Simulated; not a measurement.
# Bi4S4Br4, a composed functional: a self-consistent calculation at fixed positions

Program: an electronic-structure code (development build), plane waves with its own PAW datasets. The cell is a known structure type with other elements put in, at an estimated volume, with no exact symmetry. It was generated, and needn't be a real material.

## Input

Lengths are in Å, energies in eV and positions fractional. Keys for the starting density, mixing and convergence are left out.

```yaml
crystal:
  lattice:
    - [8.22531867, -0.16499515, 0.14914498]
    - [-0.19955769, 9.2569929, -0.38713288]
    - [0.07457249, -0.16004185, 4.05299292]
  atoms:
    - { symbol: Bi, position: [0.141272, 0.118662, 0.260002] }
    - { symbol: Bi, position: [0.86307, 0.857957, 0.795342] }
    - { symbol: Bi, position: [0.637543, 0.356121, 0.236777] }
    - { symbol: Bi, position: [0.342864, 0.656467, 0.790788] }
    - { symbol: S, position: [0.822671, 0.024144, 0.197933] }
    - { symbol: S, position: [0.202778, 0.973475, 0.756757] }
    - { symbol: S, position: [0.307331, 0.46616, 0.251762] }
    - { symbol: S, position: [0.723985, 0.543216, 0.734597] }
    - { symbol: Br, position: [0.487598, 0.820559, 0.267815] }
    - { symbol: Br, position: [0.530886, 0.16636, 0.716533] }
    - { symbol: Br, position: [0.985442, 0.687236, 0.237234] }
    - { symbol: Br, position: [0.009264, 0.304545, 0.755063] }
kpoints:
  mp_grid: { grid: [3, 2, 5], shift: [0.0, 0.5, 0.5] }
magnetization:
  spin_polarized: false
scf:
  occupations: { method: fermi_dirac }
  lower_state_search: "off"
hamiltonian:
  pseudopotentials: { kind: paw }
  xc: { exchange: { b88: 0.33, rpw86: 0.67 }, correlation: lyp }
basis:
  ecutwfc: 420
```

## Result

- Free energy: -64707.2627 eV per cell, -5392.2719 eV per atom (its zero depends on the PAW datasets)
- Energy extrapolated to zero smearing: -64707.2611 eV per cell
- Valence electrons: 112
- k-points at the start of the run: 15
- Spin: not polarised

Electrons near each atom are the smooth valence density's integral over a sphere (radii in Å: Bi 1.40, S 1.32, Br 1.40). The spheres may overlap, only waves up to 11 Å⁻¹ are summed, and the values aren't ionic charges.

| Atom | Electrons |
|---|---|
| Bi 1 | 12.80 |
| Bi 2 | 12.95 |
| Bi 3 | 12.64 |
| Bi 4 | 12.66 |
| S 5 | 5.61 |
| S 6 | 5.48 |
| S 7 | 5.27 |
| S 8 | 5.26 |
| Br 9 | 6.16 |
| Br 10 | 6.14 |
| Br 11 | 6.15 |
| Br 12 | 6.12 |

Long-wave Fourier components of the smooth valence density, as its integral over the cell times exp(-iG·r), in electrons:

| h k l | d, Å | Re | Im |
|---|---|---|---|
| 0 1 0 | 9.229 | 4.05 | 2.49 |
| 1 0 0 | 8.216 | 2.43 | -0.32 |
| 1 -1 0 | 6.261 | 14.6 | -2.73 |
| 1 1 0 | 6.020 | 18.1 | -0.23 |
| 0 2 0 | 4.615 | -5.07 | -0.81 |
| 2 0 0 | 4.108 | -4.40 | 0.94 |
| 1 -2 0 | 4.093 | 25.4 | 0.15 |
| 0 0 1 | 4.041 | 5.66 | -0.45 |
| 1 2 0 | 3.957 | -20.8 | -2.63 |
| 0 1 -1 | 3.816 | 17.5 | 3.92 |
| 2 -1 0 | 3.809 | 32.4 | 1.11 |
| 2 1 0 | 3.699 | -27.4 | -2.90 |
| 1 0 1 | 3.676 | 1.56 | 2.97 |
| 0 1 1 | 3.597 | -16.4 | 4.15 |

This state isn't known to be the ground state.
